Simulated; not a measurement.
# ReAg2S6, a composed functional +U: a self-consistent calculation at fixed positions

Program: an electronic-structure code (development build), plane waves with its own PAW datasets. The cell is a known structure type with other elements put in, then strained and with its atoms displaced. It was generated, and needn't be a real material.

## Input

Lengths are in Å, energies in eV and positions fractional. Keys for the starting density, mixing and convergence are left out.

```yaml
crystal:
  lattice:
    - [6.169454, 0.035348, 0.12319]
    - [-3.054114, 5.295767, 0.037334]
    - [-2.970004, 1.850392, 5.386322]
  atoms:
    - { symbol: Re, position: [0.500689, 0.499446, 0.49955] }
    - { symbol: Ag, position: [0.761763, 0.239958, 0.286203] }
    - { symbol: Ag, position: [0.227415, 0.763862, 0.693344] }
    - { symbol: S, position: [0.368693, 0.27469, 0.257888] }
    - { symbol: S, position: [0.728366, 0.849066, 0.257706] }
    - { symbol: S, position: [0.158105, 0.632856, 0.259095] }
    - { symbol: S, position: [0.621008, 0.724198, 0.750399] }
    - { symbol: S, position: [0.270188, 0.155978, 0.748848] }
    - { symbol: S, position: [0.849522, 0.370569, 0.740586] }
kpoints:
  mp_grid: { grid: [4, 4, 4], shift: [0.0, 0.5, 0.5] }
magnetization:
  spin_polarized: false
scf:
  occupations: { method: fermi_dirac }
  lower_state_search: "off"
hamiltonian:
  pseudopotentials: { kind: paw }
  xc:
    exchange: { pbe: { weight: 1.0, kappa: 1.115, mu: 0.2592 } }
    correlation: lda
  hubbard:
    projectors: all-electron-ortho-atomic
    sites: [{ species: Ag, l: d, u_eff: 5.71 }]
basis:
  ecutwfc: 420
```

## Result

- Free energy: -31951.1035 eV per cell, -3550.1226 eV per atom (its zero depends on the PAW datasets)
- Energy extrapolated to zero smearing: -31950.9438 eV per cell
- Valence electrons: 89
- k-points at the start of the run: 32
- Spin: not polarised

Electrons near each atom are the smooth valence density's integral over a sphere (radii in Å: Re 1.40, Ag 1.40, S 1.32). The spheres may overlap, only waves up to 11 Å⁻¹ are summed, and the values aren't ionic charges.

| Atom | Electrons |
|---|---|
| Re 1 | 14.45 |
| Ag 2 | 18.16 |
| Ag 3 | 18.18 |
| S 4 | 5.46 |
| S 5 | 5.50 |
| S 6 | 5.39 |
| S 7 | 5.40 |
| S 8 | 5.44 |
| S 9 | 5.39 |

Eigenvalues of the Hubbard occupation matrices (for one spin):

- Ag 2 4d: 0.97 0.98 0.99 0.99 0.99
- Ag 3 4d: 0.97 0.97 0.99 0.99 0.99

Long-wave Fourier components of the smooth valence density, as its integral over the cell times exp(-iG·r), in electrons:

| h k l | d, Å | Re | Im |
|---|---|---|---|
| 0 0 1 | 5.409 | -22.6 | -0.62 |
| 1 0 0 | 5.167 | -10.8 | -0.16 |
| 1 -1 -1 | 5.022 | -10.2 | 0.09 |
| 0 1 0 | 4.994 | -11.7 | -0.09 |
| 0 1 1 | 4.519 | -14.4 | -1.64 |
| 1 -1 0 | 4.474 | -14.8 | -1.06 |
| 1 0 -1 | 4.367 | -15.0 | 0.82 |
| 1 0 1 | 3.318 | 30.5 | 2.43 |
| 1 -1 -2 | 3.200 | 29.9 | -2.88 |
| 0 1 -1 | 3.169 | 30.1 | -1.67 |
| 1 1 0 | 3.084 | 27.3 | 0.45 |
| 2 -1 -1 | 3.083 | 27.1 | 0.39 |
| 1 -2 -1 | 3.057 | 26.5 | -0.48 |
| 0 1 2 | 2.815 | 4.91 | 1.37 |

This state isn't known to be the ground state.
